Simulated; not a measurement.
# BaO5, a composed functional: a self-consistent calculation at fixed positions

Program: an electronic-structure code (development build), plane waves with its own PAW datasets. The system is an isolated atom, molecule or cluster in a periodic box.

## Input

Lengths are in Å, energies in eV and positions fractional. Keys for the starting density, mixing and convergence are left out.

```yaml
crystal:
  lattice:
    - [13.007628, 0.0, 0.0]
    - [0.0, 12.312744, 0.0]
    - [0.0, 0.0, 11.813431]
  atoms:
    - { symbol: Ba, position: [0.49427213, 0.46522214, 0.437910552], spin: 3.0 }
    - { symbol: O, position: [0.659307633, 0.340611522, 0.466695547], spin: 0.0 }
    - { symbol: O, position: [0.620152592, 0.520566495, 0.603647434], spin: 0.0 }
    - { symbol: O, position: [0.534656295, 0.659388478, 0.368296037], spin: 0.0 }
    - { symbol: O, position: [0.420148088, 0.449093649, 0.631703963], spin: 0.0 }
    - { symbol: O, position: [0.340692367, 0.577986832, 0.401690143], spin: 0.0 }
kpoints:
  mp_grid: { grid: [1, 1, 1], shift: [0.0, 0.0, 0.0] }
magnetization:
  spin_polarized: true
scf:
  occupations: { method: fermi_dirac, width: 0.0858 }
  lower_state_search: "off"
hamiltonian:
  pseudopotentials: { kind: paw }
  xc:
    exchange: { pbe: { weight: 1.0, kappa: 0.911, mu: 0.1899 } }
    correlation: pbesol
basis:
  ecutwfc: 420
total_charge: -1
```

## Result

- Free energy: -8752.7568 eV per cell, -1458.7928 eV per atom (its zero depends on the PAW datasets)
- Valence electrons: 41
- Spin: collinear
- Total spin moment of the cell: about -7.0 μB

Electrons near each atom are the smooth valence density's integral over a sphere (radii in Å: Ba 1.40, O 0.95). The spheres may overlap, only waves up to 11 Å⁻¹ are summed, and the values aren't ionic charges. The spin moments are the program's own, from other spheres that don't overlap.

| Atom | Electrons | Spin moment, μB |
|---|---|---|
| Ba 1 | 7.43 | -0.03 |
| O 2 | 5.21 | -1.33 |
| O 3 | 5.18 | -1.44 |
| O 4 | 5.21 | -1.33 |
| O 5 | 5.24 | -1.26 |
| O 6 | 5.24 | -1.26 |

Long-wave Fourier components of the smooth valence density, as its integral over the cell times exp(-iG·r), in electrons:

| h k l | d, Å | Re | Im |
|---|---|---|---|
| 1 0 0 | 13.008 | -31.4 | 2.26 |
| 0 1 0 | 12.313 | -32.6 | -0.10 |
| 0 0 1 | 11.813 | -32.3 | -4.40 |
| 1 1 0 | 8.942 | 29.3 | -0.87 |
| 1 -1 0 | 8.942 | 21.0 | 0.99 |
| 1 0 1 | 8.745 | 23.0 | 0.69 |
| 1 0 -1 | 8.745 | 25.8 | -6.20 |
| 0 1 1 | 8.524 | 30.3 | 2.79 |
| 0 1 -1 | 8.524 | 21.0 | 0.24 |
| 1 1 1 | 7.130 | -26.0 | -3.02 |
| 1 1 -1 | 7.130 | -21.8 | 3.60 |
| 1 -1 1 | 7.130 | -9.16 | 2.42 |
| 1 -1 -1 | 7.130 | -21.6 | -0.65 |
| 2 0 0 | 6.504 | 11.1 | -2.76 |

This state isn't known to be the ground state.
